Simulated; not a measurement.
# Pr2O6GaAl, a composed functional: a self-consistent calculation at fixed positions

Program: an electronic-structure code (development build), plane waves with its own PAW datasets. The cell is a crystal's, with a point defect. It was generated, and needn't be a real material.

## Input

Lengths are in Å, energies in eV and positions fractional. Keys for the starting density, mixing and convergence are left out.

```yaml
crystal:
  lattice:
    - [2.642148, 1.478898, 4.437487]
    - [-2.794852, 1.575346, 4.497164]
    - [0.007174, -3.113486, 4.488368]
  atoms:
    - { symbol: Pr, position: [0.258596, 0.243634, 0.250246] }
    - { symbol: Pr, position: [0.745681, 0.750169, 0.754165] }
    - { symbol: O, position: [0.789705, 0.699441, 0.246869] }
    - { symbol: O, position: [0.246758, 0.789142, 0.715254] }
    - { symbol: O, position: [0.718136, 0.243242, 0.779542] }
    - { symbol: O, position: [0.22691, 0.277988, 0.747165] }
    - { symbol: O, position: [0.747269, 0.219617, 0.293107] }
    - { symbol: O, position: [0.311831, 0.745087, 0.199664] }
    - { symbol: Ga, position: [1.0e-05, 0.004892, 0.990203] }
    - { symbol: Al, position: [0.499466, 0.486719, 0.518098] }
kpoints:
  mp_grid: { grid: [4, 4, 4], shift: [0.5, 0.0, 0.0] }
magnetization:
  spin_polarized: false
scf:
  occupations: { method: gaussian, width: 0.0841 }
  lower_state_search: "off"
hamiltonian:
  pseudopotentials: { kind: paw }
  xc:
    exchange: { pbe: { weight: 1.0, kappa: 1.283, mu: 0.2349 } }
    correlation: pbe
total_charge: -2
basis:
  ecutwfc: 420
```

## Result

- Free energy: -21655.3075 eV per cell, -2165.5307 eV per atom (its zero depends on the PAW datasets)
- Energy extrapolated to zero smearing: -21655.2129 eV per cell
- Valence electrons: 80
- k-points at the start of the run: 32
- Spin: not polarised

Electrons near each atom are the smooth valence density's integral over a sphere (radii in Å: Pr 1.40, O 0.95, Ga 1.40, Al 1.40). The spheres may overlap, only waves up to 11 Å⁻¹ are summed, and the values aren't ionic charges.

| Atom | Electrons |
|---|---|
| Pr 1 | 10.75 |
| Pr 2 | 10.77 |
| O 3 | 5.82 |
| O 4 | 5.84 |
| O 5 | 5.86 |
| O 6 | 5.87 |
| O 7 | 5.82 |
| O 8 | 5.81 |
| Ga 9 | 13.43 |
| Al 10 | 4.03 |

Long-wave Fourier components of the smooth valence density, as its integral over the cell times exp(-iG·r), in electrons:

| h k l | d, Å | Re | Im |
|---|---|---|---|
| 0 1 0 | 4.510 | 9.43 | -0.66 |
| 1 1 1 | 4.473 | 8.08 | 0.33 |
| 0 0 1 | 4.397 | 9.53 | 0.99 |
| 1 0 0 | 4.334 | 7.59 | 0.20 |
| 1 0 1 | 3.858 | 5.40 | 0.80 |
| 0 1 1 | 3.846 | 5.22 | 2.65 |
| 1 1 0 | 3.799 | 5.27 | -1.14 |
| 1 2 1 | 2.762 | 11.1 | 0.17 |
| 1 1 2 | 2.731 | 10.8 | 0.91 |
| 0 1 -1 | 2.730 | 9.90 | -0.59 |
| 1 -1 0 | 2.717 | 9.98 | -0.38 |
| 2 1 1 | 2.684 | 10.6 | 0.70 |
| 1 0 -1 | 2.647 | 8.92 | -1.41 |
| 0 2 1 | 2.345 | 0.67 | -0.74 |

This state isn't known to be the ground state.
